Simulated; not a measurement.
# KSbAu, a composed functional: a self-consistent calculation at fixed positions

Program: an electronic-structure code (development build), plane waves with its own PAW datasets. The cell is a known structure type with other elements put in, then strained and with its atoms displaced. It was generated, and needn't be a real material.

## Input

Lengths are in Å, energies in eV and positions fractional. Keys for the starting density, mixing and convergence are left out.

```yaml
crystal:
  lattice:
    - [0.007497, 3.331695, 3.333355]
    - [3.355736, 0.004858, 3.335994]
    - [3.357742, 3.33634, 0.002851]
  atoms:
    - { symbol: K, position: [0.500905, 0.500693, 0.483571] }
    - { symbol: Sb, position: [0.046255, 0.016014, 0.957534] }
    - { symbol: Au, position: [0.315286, 0.292125, 0.150721] }
kpoints:
  mp_grid: { grid: [5, 5, 5], shift: [0.0, 0.5, 0.5] }
magnetization:
  spin_polarized: false
scf:
  occupations: { method: fermi_dirac }
  lower_state_search: "off"
hamiltonian:
  pseudopotentials: { kind: paw }
  xc: { exchange: r2scan, correlation: pbesol }
basis:
  ecutwfc: 500
```

## Result

- Free energy: -21231.3516 eV per cell, -7077.1172 eV per atom (its zero depends on the PAW datasets)
- Energy extrapolated to zero smearing: -21231.3168 eV per cell
- Valence electrons: 43
- k-points at the start of the run: 63
- Spin: not polarised

Electrons near each atom are the smooth valence density's integral over a sphere (radii in Å: K 1.40, Sb 1.40, Au 1.40). The spheres may overlap, only waves up to 11 Å⁻¹ are summed, and the values aren't ionic charges.

| Atom | Electrons |
|---|---|
| K 1 | 8.10 |
| Sb 2 | 13.13 |
| Au 3 | 17.94 |

Long-wave Fourier components of the smooth valence density, as its integral over the cell times exp(-iG·r), in electrons:

| h k l | d, Å | Re | Im |
|---|---|---|---|
| 1 1 1 | 3.862 | 5.18 | 12.2 |
| 0 0 1 | 3.857 | 12.4 | -9.26 |
| 0 1 0 | 3.854 | 0.76 | -14.6 |
| 1 0 0 | 3.850 | -1.57 | -15.9 |
| 0 1 1 | 3.353 | 3.03 | -2.36 |
| 1 1 0 | 3.333 | 4.42 | 4.24 |
| 1 0 1 | 3.332 | 2.62 | -2.40 |
| 1 1 2 | 2.367 | 18.4 | 6.69 |
| 1 2 1 | 2.366 | 19.4 | -4.06 |
| 1 0 -1 | 2.362 | 14.4 | -12.0 |
| 1 -1 0 | 2.360 | 19.7 | -2.64 |
| 2 1 1 | 2.356 | 18.4 | -6.53 |
| 0 1 -1 | 2.356 | 16.1 | -9.97 |
| 1 2 2 | 2.022 | 5.12 | -7.15 |

This state isn't known to be the ground state.
